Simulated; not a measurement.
# Pt2Bi2, a composed functional: a self-consistent calculation at fixed positions

Program: an electronic-structure code (development build), plane waves with its own PAW datasets. The cell is strained, with displaced atoms. It was generated, and needn't be a real material.

## Input

Lengths are in Å, energies in eV and positions fractional. Keys for the starting density, mixing and convergence are left out.

```yaml
crystal:
  lattice:
    - [4.424787, 0.072303, 0.035498]
    - [-2.149777, 3.811983, -0.058356]
    - [0.045164, -0.059657, 5.722872]
  atoms:
    - { symbol: Pt, position: [0.999357, 0.976907, 0.004844] }
    - { symbol: Pt, position: [0.992134, 0.992938, 0.494541] }
    - { symbol: Bi, position: [0.333201, 0.654025, 0.25748] }
    - { symbol: Bi, position: [0.69751, 0.327461, 0.753647] }
kpoints:
  mp_grid: { grid: [3, 3, 2], shift: [0, 0, 0] }
magnetization:
  spin_polarized: false
scf:
  occupations: { method: gaussian, width: 0.0236 }
hamiltonian:
  pseudopotentials: { kind: paw }
  xc:
    exchange: hjs_pbesol
    correlation: pbesol
    exx: { coeff: 0.254, omega: 0.182 }
basis:
  ecutwfc: 420
```

## Result

The hybrid ran on the mesh above. Its free energy and density were then corrected to a 5×5×3 mesh, by adding the change that a PBEsol run showed between the two meshes.

- Free energy: -49417.9241 eV per cell, -12354.4810 eV per atom (its zero depends on the PAW datasets)
- Valence electrons: 66
- k-points at the start of the run: 10
- Spin: not polarised

Electrons near each atom are the smooth valence density's integral over a sphere (radii in Å: Pt 1.40, Bi 1.40). The spheres may overlap, only waves up to 11 Å⁻¹ are summed, and the values aren't ionic charges.

| Atom | Electrons |
|---|---|
| Pt 1 | 16.96 |
| Pt 2 | 16.99 |
| Bi 3 | 12.76 |
| Bi 4 | 12.75 |

Long-wave Fourier components of the smooth valence density, as its integral over the cell times exp(-iG·r), in electrons:

| h k l | d, Å | Re | Im |
|---|---|---|---|
| 0 0 1 | 5.721 | -0.29 | -1.00 |
| 1 0 0 | 3.890 | 18.3 | 1.50 |
| 0 1 0 | 3.846 | 16.0 | 1.89 |
| 1 -1 0 | 3.781 | 15.1 | -0.07 |
| 0 1 -1 | 3.224 | -14.5 | 0.58 |
| 1 0 1 | 3.222 | -15.1 | 0.71 |
| 1 0 -1 | 3.211 | 15.3 | -0.71 |
| 1 -1 1 | 3.191 | 13.5 | -5.03 |
| 0 1 1 | 3.161 | 14.2 | 0.75 |
| 1 -1 -1 | 3.119 | -13.3 | 0.66 |
| 0 0 2 | 2.861 | 5.95 | 1.13 |
| 0 1 -2 | 2.319 | 22.0 | 2.24 |
| 1 -1 2 | 2.309 | 21.8 | -2.35 |
| 1 0 2 | 2.308 | 20.8 | -0.30 |

This state isn't known to be the ground state.
